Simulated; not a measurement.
# Al2Th, PBE: a self-consistent calculation at fixed positions

Program: an electronic-structure code (development build), plane waves with its own PAW datasets. The cell matches entry 2310353 of the Crystallography Open Database, at 0.972 times its volume per atom.

## Input

Lengths are in Å, energies in eV and positions fractional. Keys for the starting density, mixing and convergence are left out.

```yaml
crystal:
  lattice:
    - [4.347224, 0.0, 0.0]
    - [-2.173612, 3.764807, 0.0]
    - [0.0, 0.0, 4.123324]
  atoms:
    - { symbol: Al, position: [0.3333, 0.6667, 0.5] }
    - { symbol: Al, position: [0.6666, 0.3333, 0.5] }
    - { symbol: Th, position: [0.0, 0.0, 0.0] }
kpoints:
  mp_grid: { grid: [5, 5, 5], shift: [0.0, 0.0, 0.5] }
magnetization:
  spin_polarized: false
scf:
  occupations: { method: fermi_dirac }
  lower_state_search: "off"
hamiltonian:
  pseudopotentials: { kind: paw }
  xc: pbe
basis:
  ecutwfc: 420
```

## Result

- Free energy: -14309.9872 eV per cell, -4769.9957 eV per atom (its zero depends on the PAW datasets)
- Energy extrapolated to zero smearing: -14309.9684 eV per cell
- Valence electrons: 18
- k-points at the start of the run: 27
- Spin: not polarised

Electrons near each atom are the smooth valence density's integral over a sphere (radii in Å: Al 1.40, Th 1.40). The spheres may overlap, only waves up to 11 Å⁻¹ are summed, and the values aren't ionic charges.

| Atom | Electrons |
|---|---|
| Al 1 | 2.33 |
| Al 2 | 2.33 |
| Th 3 | 8.51 |

Long-wave Fourier components of the smooth valence density, as its integral over the cell times exp(-iG·r), in electrons:

| h k l | d, Å | Re | Im |
|---|---|---|---|
| 0 0 1 | 4.123 | 3.72 | 0.00 |
| 0 1 0 | 3.765 | 4.46 | 0.00 |
| 1 0 0 | 3.765 | 4.46 | 0.00 |
| 1 -1 0 | 3.765 | 4.46 | 0.00 |
| 0 1 1 | 2.780 | 3.47 | 0.00 |
| 0 1 -1 | 2.780 | 3.47 | 0.00 |
| 1 0 1 | 2.780 | 3.47 | 0.00 |
| 1 0 -1 | 2.780 | 3.47 | 0.00 |
| 1 -1 1 | 2.780 | 3.47 | 0.00 |
| 1 -1 -1 | 2.780 | 3.47 | 0.00 |
| 1 1 0 | 2.174 | 1.36 | 0.00 |
| 1 -2 0 | 2.174 | 1.36 | 0.00 |
| 2 -1 0 | 2.174 | 1.36 | 0.00 |
| 0 0 2 | 2.062 | 1.03 | 0.00 |

This state isn't known to be the ground state.
